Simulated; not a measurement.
# O2Gd2F2, a composed functional: a self-consistent calculation at fixed positions

Program: an electronic-structure code (development build), plane waves with its own PAW datasets. The cell is a known structure type with other elements put in, at an estimated volume. It was generated, and needn't be a real material.

## Input

Lengths are in Å, energies in eV and positions fractional. Keys for the starting density, mixing and convergence are left out.

```yaml
crystal:
  lattice:
    - [1.997268, 3.45936, 0.0]
    - [-1.997268, 3.45936, 0.0]
    - [0.0, -2.30624, 6.616271]
  atoms:
    - { symbol: O, position: [0.1218, 0.1218, 0.3654] }
    - { symbol: O, position: [0.8782, 0.8782, 0.6346] }
    - { symbol: Gd, position: [0.2424, 0.2424, 0.7272], spin: 7.0 }
    - { symbol: Gd, position: [0.7576, 0.7576, 0.2728], spin: -7.0 }
    - { symbol: F, position: [0.3701, 0.3701, 0.1103] }
    - { symbol: F, position: [0.6299, 0.6299, 0.8897] }
kpoints:
  mp_grid: { grid: [3, 3, 2], shift: [0, 0, 0] }
magnetization:
  spin_polarized: true
scf:
  occupations: { method: methfessel_paxton, width: 0.1686 }
hamiltonian:
  pseudopotentials: { kind: paw }
  xc: { preset: r2scan0, exx: 0.23 }
basis:
  ecutwfc: 500
```

## Result

The hybrid ran on the mesh above. Its free energy and density were then corrected to a 5×5×3 mesh, by adding the change that an r2SCAN run showed between the two meshes.

- Free energy: -21457.3479 eV per cell, -3576.2246 eV per atom (its zero depends on the PAW datasets)
- Valence electrons: 62
- k-points at the start of the run: 8
- Spin: collinear
- Total spin moment of the cell: about 0.0 μB

Electrons near each atom are the smooth valence density's integral over a sphere (radii in Å: O 0.95, Gd 1.40, F 0.96). The spheres may overlap, only waves up to 11 Å⁻¹ are summed, and the values aren't ionic charges. The spin moments are the program's own, from other spheres that don't overlap.

| Atom | Electrons | Spin moment, μB |
|---|---|---|
| O 1 | 5.73 | 0.02 |
| O 2 | 5.73 | -0.02 |
| Gd 3 | 15.52 | 6.93 |
| Gd 4 | 15.52 | -6.93 |
| F 5 | 6.77 | 0.00 |
| F 6 | 6.77 | 0.00 |

Long-wave Fourier components of the smooth valence density, as its integral over the cell times exp(-iG·r), in electrons:

| h k l | d, Å | Re | Im |
|---|---|---|---|
| 0 0 1 | 6.616 | -1.82 | 0.00 |
| 0 1 0 | 3.408 | 0.28 | 0.00 |
| 1 0 0 | 3.408 | 0.28 | 0.00 |
| 1 1 -1 | 3.408 | 0.28 | 0.00 |
| 0 0 2 | 3.308 | -20.6 | 0.00 |
| 0 1 -1 | 3.267 | -22.4 | 0.00 |
| 1 0 -1 | 3.267 | -22.4 | 0.00 |
| 1 1 0 | 3.267 | -22.4 | 0.00 |
| 0 1 1 | 2.838 | -0.18 | 0.00 |
| 1 0 1 | 2.838 | -0.18 | 0.00 |
| 1 1 -2 | 2.838 | -0.18 | 0.00 |
| 0 1 -2 | 2.608 | 3.90 | 0.00 |
| 1 0 -2 | 2.608 | 3.90 | 0.00 |
| 1 1 1 | 2.608 | 3.90 | 0.00 |

This state isn't known to be the ground state.
